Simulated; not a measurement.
# Sn2S2Ni3, PBE: a self-consistent calculation at fixed positions

Program: an electronic-structure code (development build), plane waves with its own PAW datasets. The cell is strained, with displaced atoms. It was generated, and needn't be a real material.

## Input

Lengths are in Å, energies in eV and positions fractional. Keys for the starting density, mixing and convergence are left out.

```yaml
crystal:
  lattice:
    - [5.150378, -0.026141, -0.171255]
    - [2.499282, 4.64861, -0.059744]
    - [2.373563, 1.542263, 4.630638]
  atoms:
    - { symbol: Sn, position: [0.463381, 0.502875, 0.50933] }
    - { symbol: S, position: [0.237743, 0.213905, 0.191908] }
    - { symbol: S, position: [0.759181, 0.806675, 0.767377] }
    - { symbol: Sn, position: [0.018805, 0.038443, 0.943632] }
    - { symbol: Ni, position: [0.985707, 0.469595, 0.509471] }
    - { symbol: Ni, position: [0.481619, 0.019623, 0.492907] }
    - { symbol: Ni, position: [0.503178, 0.48569, 0.00791] }
kpoints:
  mp_grid: { grid: [4, 4, 4], shift: [0.0, 0.5, 0.0] }
magnetization:
  spin_polarized: false
scf:
  occupations: { method: gaussian, width: 0.2576 }
  lower_state_search: "off"
hamiltonian:
  pseudopotentials: { kind: paw }
  xc: pbe
basis:
  ecutwfc: 420
```

## Result

- Free energy: -31373.5247 eV per cell, -4481.9321 eV per atom (its zero depends on the PAW datasets)
- Energy extrapolated to zero smearing: -31373.4757 eV per cell
- Valence electrons: 94
- k-points at the start of the run: 32
- Spin: not polarised

Electrons near each atom are the smooth valence density's integral over a sphere (radii in Å: Sn 1.40, S 1.32, Ni 1.38). The spheres may overlap, only waves up to 11 Å⁻¹ are summed, and the values aren't ionic charges.

| Atom | Electrons |
|---|---|
| Sn 1 | 12.31 |
| S 2 | 5.71 |
| S 3 | 5.57 |
| Sn 4 | 12.28 |
| Ni 5 | 17.94 |
| Ni 6 | 18.33 |
| Ni 7 | 18.03 |

Long-wave Fourier components of the smooth valence density, as its integral over the cell times exp(-iG·r), in electrons:

| h k l | d, Å | Re | Im |
|---|---|---|---|
| 0 0 1 | 4.699 | -14.5 | 4.09 |
| 0 1 0 | 4.419 | -13.4 | -8.80 |
| 1 0 0 | 4.407 | -14.8 | -3.69 |
| 1 1 1 | 4.183 | 41.7 | 2.33 |
| 0 1 1 | 3.897 | -1.94 | 2.56 |
| 1 1 0 | 3.874 | -2.59 | -4.03 |
| 1 0 1 | 3.710 | -2.93 | 5.93 |
| 1 0 -1 | 2.876 | 5.93 | -3.32 |
| 0 1 -1 | 2.804 | 5.14 | -1.17 |
| 1 1 2 | 2.690 | 4.27 | 0.39 |
| 1 -1 0 | 2.684 | 5.91 | -0.14 |
| 1 2 1 | 2.635 | 5.03 | -8.47 |
| 2 1 1 | 2.570 | 3.42 | 3.86 |
| 1 1 -1 | 2.449 | 34.7 | -1.31 |

This state isn't known to be the ground state.
